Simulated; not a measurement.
# Ni2Ti4O8, LDA: a self-consistent calculation at fixed positions

Program: an electronic-structure code (development build), plane waves with its own PAW datasets. The cell is a known structure type with other elements put in, at an estimated volume. It was generated, and needn't be a real material.

## Input

Lengths are in Å, energies in eV and positions fractional. Keys for the starting density, mixing and convergence are left out.

```yaml
crystal:
  lattice:
    - [0.0, 5.88266448, 0.0]
    - [5.88266448, 0.0, 0.0]
    - [2.94133224, 2.94133224, -4.29318477]
  atoms:
    - { symbol: Ni, position: [0.625, 0.375, 0.25] }
    - { symbol: Ni, position: [0.375, 0.625, 0.75] }
    - { symbol: Ti, position: [0.0, 0.0, 0.0] }
    - { symbol: Ti, position: [0.0, 0.5, 0.5] }
    - { symbol: Ti, position: [0.5, 0.0, 0.0] }
    - { symbol: Ti, position: [0.0, 0.0, 0.5] }
    - { symbol: O, position: [0.2158, 0.2337, 0.5326] }
    - { symbol: O, position: [0.2337, 0.7516, 0.0326] }
    - { symbol: O, position: [0.7516, 0.2337, 0.5326] }
    - { symbol: O, position: [0.2337, 0.2158, 0.0326] }
    - { symbol: O, position: [0.7842, 0.7663, 0.4674] }
    - { symbol: O, position: [0.7663, 0.7842, 0.9674] }
    - { symbol: O, position: [0.2484, 0.7663, 0.4674] }
    - { symbol: O, position: [0.7663, 0.2484, 0.9674] }
kpoints:
  mp_grid: { grid: [4, 4, 4], shift: [0.0, 0.0, 0.0] }
magnetization:
  spin_polarized: false
scf:
  occupations: { method: methfessel_paxton, width: 0.0586 }
  lower_state_search: "off"
hamiltonian:
  pseudopotentials: { kind: paw }
  xc: lda
basis:
  ecutwfc: 420
```

## Result

- Free energy: -25803.4634 eV per cell, -1843.1045 eV per atom (its zero depends on the PAW datasets)
- Energy extrapolated to zero smearing: -25803.4624 eV per cell
- Valence electrons: 132
- k-points at the start of the run: 13
- Spin: not polarised

Electrons near each atom are the smooth valence density's integral over a sphere (radii in Å: Ni 1.38, Ti 1.40, O 0.95). The spheres may overlap, only waves up to 11 Å⁻¹ are summed, and the values aren't ionic charges.

| Atom | Electrons |
|---|---|
| Ni 1 | 17.80 |
| Ni 2 | 17.80 |
| Ti 3 | 11.78 |
| Ti 4 | 11.78 |
| Ti 5 | 11.78 |
| Ti 6 | 11.78 |
| O 7 | 5.73 |
| O 8 | 5.73 |
| O 9 | 5.73 |
| O 10 | 5.73 |
| O 11 | 5.73 |
| O 12 | 5.73 |
| O 13 | 5.73 |
| O 14 | 5.73 |

Long-wave Fourier components of the smooth valence density, as its integral over the cell times exp(-iG·r), in electrons:

| h k l | d, Å | Re | Im |
|---|---|---|---|
| 0 1 0 | 4.853 | 1.10 | 0.00 |
| 0 1 1 | 4.853 | 1.10 | 0.00 |
| 1 0 0 | 4.853 | 1.10 | 0.00 |
| 1 0 1 | 4.853 | -1.10 | 0.00 |
| 1 1 0 | 2.987 | 28.0 | 0.00 |
| 1 1 2 | 2.987 | -28.0 | 0.00 |
| 1 -1 1 | 2.987 | -28.0 | 0.00 |
| 1 -1 -1 | 2.987 | 28.0 | 0.00 |
| 0 2 1 | 2.941 | 27.4 | 0.00 |
| 2 0 1 | 2.941 | -27.4 | 0.00 |
| 0 1 2 | 2.574 | 27.3 | 0.00 |
| 0 1 -1 | 2.574 | 27.3 | 0.00 |
| 1 0 2 | 2.574 | 27.3 | 0.00 |
| 1 0 -1 | 2.574 | -27.3 | 0.00 |

This state isn't known to be the ground state.
